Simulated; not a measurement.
# Se6Tl6B2Si, a composed functional: a self-consistent calculation at fixed positions

Program: an electronic-structure code (development build), plane waves with its own PAW datasets. The cell is a crystal's, with a point defect. It was generated, and needn't be a real material.

## Input

Lengths are in Å, energies in eV and positions fractional. Keys for the starting density, mixing and convergence are left out.

```yaml
crystal:
  lattice:
    - [5.518763, -0.025374, 0.012193]
    - [-0.046197, 9.972999, 0.023343]
    - [-0.885503, 0.019839, 6.625439]
  atoms:
    - { symbol: Se, position: [0.692653, 0.24511, 0.430229] }
    - { symbol: Se, position: [0.300116, 0.757866, 0.552083] }
    - { symbol: Se, position: [0.250516, 0.067577, 0.161824] }
    - { symbol: Se, position: [0.753558, 0.57443, 0.817337] }
    - { symbol: Se, position: [0.751191, 0.92842, 0.824543] }
    - { symbol: Se, position: [0.225872, 0.406966, 0.191911] }
    - { symbol: Tl, position: [0.69477, 0.562803, 0.304628] }
    - { symbol: Tl, position: [0.249678, 0.06119, 0.695761] }
    - { symbol: Tl, position: [0.278591, 0.436533, 0.648326] }
    - { symbol: Tl, position: [0.694428, 0.948167, 0.346088] }
    - { symbol: Tl, position: [0.768965, 0.245362, 0.973066] }
    - { symbol: Tl, position: [0.178259, 0.726286, 0.010552] }
    - { symbol: B, position: [0.409339, 0.243085, 0.289266] }
    - { symbol: B, position: [0.559344, 0.745716, 0.719413] }
    - { symbol: Si, position: [0.160738, 0.246227, 0.42902] }
kpoints:
  mp_grid: { grid: [4, 2, 3], shift: [0.0, 0.5, 0.5] }
magnetization:
  spin_polarized: false
scf:
  occupations: { method: fermi_dirac }
  lower_state_search: "off"
hamiltonian:
  pseudopotentials: { kind: paw }
  xc: { exchange: r2scan, correlation: pbe }
basis:
  ecutwfc: 500
```

## Result

- Free energy: -102557.5542 eV per cell, -6837.1703 eV per atom (its zero depends on the PAW datasets)
- Energy extrapolated to zero smearing: -102557.5140 eV per cell
- Valence electrons: 184
- k-points at the start of the run: 12
- Spin: not polarised

Electrons near each atom are the smooth valence density's integral over a sphere (radii in Å: Se 1.40, Tl 1.40, B 1.15, Si 1.40). The spheres may overlap, only waves up to 11 Å⁻¹ are summed, and the values aren't ionic charges.

| Atom | Electrons |
|---|---|
| Se 1 | 15.53 |
| Se 2 | 15.44 |
| Se 3 | 15.14 |
| Se 4 | 15.10 |
| Se 5 | 15.03 |
| Se 6 | 15.33 |
| Tl 7 | 11.16 |
| Tl 8 | 11.28 |
| Tl 9 | 11.32 |
| Tl 10 | 11.21 |
| Tl 11 | 11.18 |
| Tl 12 | 11.17 |
| B 13 | 3.83 |
| B 14 | 3.14 |
| Si 15 | 4.11 |

Long-wave Fourier components of the smooth valence density, as its integral over the cell times exp(-iG·r), in electrons:

| h k l | d, Å | Re | Im |
|---|---|---|---|
| 0 1 0 | 9.973 | 1.66 | -5.59 |
| 0 0 1 | 6.627 | -3.81 | -1.53 |
| 0 1 1 | 5.532 | -22.9 | 4.35 |
| 0 1 -1 | 5.508 | 24.6 | -0.08 |
| 1 0 0 | 5.472 | -12.7 | -2.87 |
| 0 2 0 | 4.986 | 6.59 | -2.20 |
| 1 -1 0 | 4.814 | -2.38 | 0.58 |
| 1 1 0 | 4.780 | -0.28 | -0.15 |
| 1 0 -1 | 4.518 | 28.7 | 1.01 |
| 1 -1 -1 | 4.131 | 8.98 | -9.25 |
| 1 1 -1 | 4.100 | -13.1 | -3.96 |
| 0 2 1 | 3.994 | 11.5 | -3.85 |
| 0 2 -1 | 3.975 | 8.41 | -9.39 |
| 1 0 1 | 3.973 | 5.81 | 6.10 |

This state isn't known to be the ground state.
